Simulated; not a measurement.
# Ir3V, r2SCAN: a self-consistent calculation at fixed positions

Program: an electronic-structure code (development build), plane waves with its own PAW datasets. The cell is a slab in vacuum. It was generated, and needn't be a real material.

## Input

Lengths are in Å, energies in eV and positions fractional. Keys for the starting density, mixing and convergence are left out.

```yaml
crystal:
  lattice:
    - [3.794428, 0.0, 0.0]
    - [-0.000535, 3.89251, 0.0]
    - [0.0, 0.0, 18.94879267]
  atoms:
    - { symbol: Ir, position: [0.489741, 0.990591, 0.46659856], spin: 1.0 }
    - { symbol: Ir, position: [0.514021, 0.533166, 0.54621343], spin: -1.0 }
    - { symbol: Ir, position: [0.017686, 0.481488, 0.44857739], spin: 1.0 }
    - { symbol: V, position: [0.024545, 0.991106, 0.55142261], spin: -2.0 }
kpoints:
  mp_grid: { grid: [5, 5, 1], shift: [0.0, 0.5, 0.0] }
magnetization:
  spin_polarized: true
scf:
  occupations: { method: fermi_dirac, width: 0.0488 }
hamiltonian:
  pseudopotentials: { kind: paw }
  xc: r2scan
efield:
  axis: 3
  dipole_correction: true
basis:
  ecutwfc: 500
```

## Result

- Free energy: -38758.4897 eV per cell, -9689.6224 eV per atom (its zero depends on the PAW datasets)
- Energy extrapolated to zero smearing: -38758.4732 eV per cell
- Valence electrons: 64
- k-points at the start of the run: 13
- Spin: collinear
- Total spin moment of the cell: about 0.4 μB

Electrons near each atom are the smooth valence density's integral over a sphere (radii in Å: Ir 1.40, V 1.40). The spheres may overlap, only waves up to 11 Å⁻¹ are summed, and the values aren't ionic charges. The spin moments are the program's own, from other spheres that don't overlap.

| Atom | Electrons | Spin moment, μB |
|---|---|---|
| Ir 1 | 16.28 | 0.40 |
| Ir 2 | 16.22 | 0.51 |
| Ir 3 | 15.92 | 0.50 |
| V 4 | 12.28 | -1.07 |

Long-wave Fourier components of the smooth valence density, as its integral over the cell times exp(-iG·r), in electrons:

| h k l | d, Å | Re | Im |
|---|---|---|---|
| 0 0 1 | 18.949 | -60.5 | 0.05 |
| 0 0 2 | 9.474 | 50.6 | -0.01 |
| 0 0 3 | 6.316 | -36.6 | -0.16 |
| 0 0 4 | 4.737 | 21.2 | 0.45 |
| 0 1 0 | 3.893 | -2.29 | 2.46 |
| 0 1 1 | 3.813 | 0.64 | -1.48 |
| 0 1 -1 | 3.813 | 3.08 | -3.20 |
| 1 0 0 | 3.794 | -2.57 | -2.54 |
| 0 0 5 | 3.790 | -6.75 | -0.81 |
| 1 0 1 | 3.721 | 2.39 | 0.68 |
| 1 0 -1 | 3.721 | 3.25 | 4.11 |
| 0 1 2 | 3.600 | 1.53 | 0.54 |
| 0 1 -2 | 3.600 | -2.92 | 3.45 |
| 1 0 2 | 3.522 | -2.71 | 1.00 |

This state isn't known to be the ground state.
